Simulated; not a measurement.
# SnCoSe4Cu2, PBE: a self-consistent calculation at fixed positions

Program: an electronic-structure code (development build), plane waves with its own PAW datasets. The cell is a known structure type with other elements put in, at an estimated volume. It was generated, and needn't be a real material.

## Input

Lengths are in Å, energies in eV and positions fractional. Keys for the starting density, mixing and convergence are left out.

```yaml
crystal:
  lattice:
    - [0.0, 5.696091, 0.0]
    - [5.696091, 0.0, 0.0]
    - [2.848045, 2.848045, -5.694929]
  atoms:
    - { symbol: Sn, position: [0.5, 0.5, 0.0] }
    - { symbol: Co, position: [0.0, 0.0, 0.0] }
    - { symbol: Se, position: [0.3753, 0.3753, 0.7336] }
    - { symbol: Se, position: [0.6247, 0.1089, 0.2664] }
    - { symbol: Se, position: [0.8911, 0.8911, 0.7336] }
    - { symbol: Se, position: [0.1089, 0.6247, 0.2664] }
    - { symbol: Cu, position: [0.75, 0.25, 0.5] }
    - { symbol: Cu, position: [0.25, 0.75, 0.5] }
kpoints:
  mp_grid: { grid: [4, 4, 3], shift: [0.0, 0.0, 0.0] }
magnetization:
  spin_polarized: false
scf:
  occupations: { method: fermi_dirac }
  lower_state_search: "off"
hamiltonian:
  pseudopotentials: { kind: paw }
  xc: pbe
basis:
  ecutwfc: 420
```

## Result

- Free energy: -46278.1366 eV per cell, -5784.7671 eV per atom (its zero depends on the PAW datasets)
- Energy extrapolated to zero smearing: -46277.9926 eV per cell
- Valence electrons: 133
- k-points at the start of the run: 17
- Spin: not polarised

Electrons near each atom are the smooth valence density's integral over a sphere (radii in Å: Sn 1.40, Co 1.39, Se 1.40, Cu 1.40). The spheres may overlap, only waves up to 11 Å⁻¹ are summed, and the values aren't ionic charges.

| Atom | Electrons |
|---|---|
| Sn 1 | 12.31 |
| Co 2 | 16.40 |
| Se 3 | 15.12 |
| Se 4 | 15.12 |
| Se 5 | 15.12 |
| Se 6 | 15.12 |
| Cu 7 | 18.61 |
| Cu 8 | 18.61 |

Long-wave Fourier components of the smooth valence density, as its integral over the cell times exp(-iG·r), in electrons:

| h k l | d, Å | Re | Im |
|---|---|---|---|
| 0 0 1 | 5.695 | -13.7 | 0.00 |
| 1 0 0 | 5.095 | 5.82 | 0.00 |
| 0 1 0 | 5.095 | 5.82 | 0.00 |
| 0 1 1 | 5.095 | 5.82 | 0.00 |
| 1 0 1 | 5.095 | 5.82 | 0.00 |
| 1 1 1 | 4.028 | -8.21 | 0.00 |
| 1 -1 0 | 4.028 | -8.21 | 0.00 |
| 1 1 0 | 3.288 | 52.1 | 45.6 |
| 1 -1 -1 | 3.288 | 52.1 | -45.6 |
| 1 1 2 | 3.288 | 52.1 | -45.6 |
| 1 -1 1 | 3.288 | 52.1 | 45.6 |
| 1 0 -1 | 3.159 | 2.70 | 0.00 |
| 0 1 -1 | 3.159 | 2.70 | 0.00 |
| 0 1 2 | 3.159 | 2.70 | 0.00 |

This state isn't known to be the ground state.
